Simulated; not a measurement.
# NbHgS3, PBE: a self-consistent calculation at fixed positions

Program: an electronic-structure code (development build), plane waves with its own PAW datasets. The cell is a known structure type with other elements put in, then strained and with its atoms displaced. It was generated, and needn't be a real material.

## Input

Lengths are in Å, energies in eV and positions fractional. Keys for the starting density, mixing and convergence are left out.

```yaml
crystal:
  lattice:
    - [4.664455, -0.023997, 0.001202]
    - [-0.023997, 4.657992, 0.015876]
    - [0.001202, 0.015876, 4.607792]
  atoms:
    - { symbol: Nb, position: [0.033319, 0.999889, 0.022878] }
    - { symbol: Hg, position: [0.502748, 0.468305, 0.509529] }
    - { symbol: S, position: [0.029659, 0.535947, 0.509723] }
    - { symbol: S, position: [0.499801, 0.967025, 0.52488] }
    - { symbol: S, position: [0.529901, 0.544425, 0.981278] }
kpoints:
  mp_grid: { grid: [4, 4, 4], shift: [0.0, 0.0, 0.5] }
magnetization:
  spin_polarized: false
scf:
  occupations: { method: fermi_dirac }
  lower_state_search: "off"
hamiltonian:
  pseudopotentials: { kind: paw }
  xc: pbe
basis:
  ecutwfc: 420
```

## Result

- Free energy: -21065.3260 eV per cell, -4213.0652 eV per atom (its zero depends on the PAW datasets)
- Energy extrapolated to zero smearing: -21065.1902 eV per cell
- Valence electrons: 51
- k-points at the start of the run: 32
- Spin: not polarised

Electrons near each atom are the smooth valence density's integral over a sphere (radii in Å: Nb 1.40, Hg 1.40, S 1.32). The spheres may overlap, only waves up to 11 Å⁻¹ are summed, and the values aren't ionic charges.

| Atom | Electrons |
|---|---|
| Nb 1 | 10.71 |
| Hg 2 | 19.34 |
| S 3 | 5.46 |
| S 4 | 5.46 |
| S 5 | 5.47 |

Long-wave Fourier components of the smooth valence density, as its integral over the cell times exp(-iG·r), in electrons:

| h k l | d, Å | Re | Im |
|---|---|---|---|
| 1 0 0 | 4.664 | -11.1 | -1.70 |
| 0 1 0 | 4.658 | -10.4 | -0.11 |
| 0 0 1 | 4.608 | -10.9 | 1.02 |
| 1 -1 0 | 3.313 | 17.2 | -3.73 |
| 0 1 1 | 3.287 | 17.3 | 0.37 |
| 1 1 0 | 3.279 | 17.1 | 0.17 |
| 1 0 1 | 3.279 | 17.1 | -3.07 |
| 1 0 -1 | 3.277 | 17.6 | 1.83 |
| 0 1 -1 | 3.264 | 17.3 | 4.10 |
| 1 -1 -1 | 2.696 | 1.07 | 1.38 |
| 1 -1 1 | 2.684 | 0.80 | 0.64 |
| 1 1 1 | 2.678 | 0.26 | -4.92 |
| 1 1 -1 | 2.665 | 0.57 | -4.15 |
| 2 0 0 | 2.332 | 18.3 | -3.38 |

This state isn't known to be the ground state.
